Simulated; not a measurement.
# Si4Ce2Ag4, PBE: a self-consistent calculation at fixed positions

Program: an electronic-structure code (development build), plane waves with its own PAW datasets. The cell is strained, with displaced atoms. It was generated, and needn't be a real material.

## Input

Lengths are in Å, energies in eV and positions fractional. Keys for the starting density, mixing and convergence are left out.

```yaml
crystal:
  lattice:
    - [-2.186062, 2.187628, 5.454661]
    - [4.36203, -0.026297, 0.006467]
    - [-0.052594, 8.692852, 0.002022]
  atoms:
    - { symbol: Si, position: [0.754216, 0.373993, 0.315607] }
    - { symbol: Si, position: [0.749513, 0.364975, 0.812996] }
    - { symbol: Si, position: [0.246122, 0.620783, 0.189812] }
    - { symbol: Si, position: [0.25656, 0.627562, 0.68641] }
    - { symbol: Ce, position: [0.002516, 0.994961, 0.999686] }
    - { symbol: Ce, position: [0.004757, 0.011939, 0.492101] }
    - { symbol: Ag, position: [0.495516, 0.252129, 0.623131] }
    - { symbol: Ag, position: [0.499691, 0.251832, 0.127418] }
    - { symbol: Ag, position: [0.493889, 0.746164, 0.874163] }
    - { symbol: Ag, position: [0.500207, 0.745423, 0.376595] }
kpoints:
  mp_grid: { grid: [4, 5, 3], shift: [0.0, 0.0, 0.5] }
magnetization:
  spin_polarized: false
scf:
  occupations: { method: fermi_dirac }
  lower_state_search: "off"
hamiltonian:
  pseudopotentials: { kind: paw }
  xc: pbe
basis:
  ecutwfc: 420
```

## Result

- Free energy: -46059.8400 eV per cell, -4605.9840 eV per atom (its zero depends on the PAW datasets)
- Energy extrapolated to zero smearing: -46059.5686 eV per cell
- Valence electrons: 116
- k-points at the start of the run: 31
- Spin: not polarised

Electrons near each atom are the smooth valence density's integral over a sphere (radii in Å: Si 1.40, Ce 1.40, Ag 1.40). The spheres may overlap, only waves up to 11 Å⁻¹ are summed, and the values aren't ionic charges.

| Atom | Electrons |
|---|---|
| Si 1 | 3.31 |
| Si 2 | 3.25 |
| Si 3 | 3.30 |
| Si 4 | 3.34 |
| Ce 5 | 9.22 |
| Ce 6 | 9.22 |
| Ag 7 | 18.26 |
| Ag 8 | 18.23 |
| Ag 9 | 18.24 |
| Ag 10 | 18.25 |

Long-wave Fourier components of the smooth valence density, as the integral over the cell of the density times exp(-iG·r), in electrons:

| h k l | d, Å | Re | Im |
|---|---|---|---|
| 0 0 1 | 8.074 | -0.64 | -0.65 |
| 1 0 1 | 5.581 | 1.27 | -0.54 |
| 1 0 0 | 5.457 | -49.0 | -1.51 |
| 0 1 0 | 4.054 | 6.77 | -0.42 |
| 1 -1 0 | 4.046 | 8.81 | 0.17 |
| 1 0 2 | 4.038 | 7.84 | 0.54 |
| 0 0 2 | 4.037 | 7.89 | 0.81 |
| 1 0 -1 | 3.901 | -0.17 | 0.32 |
| 1 -1 1 | 3.854 | -1.22 | -0.98 |
| 0 1 1 | 3.822 | -0.29 | 0.60 |
| 0 1 -1 | 3.453 | 0.55 | 0.81 |
| 1 -1 -1 | 3.420 | -0.24 | 0.01 |
| 1 -1 2 | 3.098 | -37.6 | -0.04 |
| 0 1 2 | 3.060 | -37.5 | 0.15 |

This state isn't known to be the ground state. Spin polarisation was switched off, and a magnetic state may lie much lower.
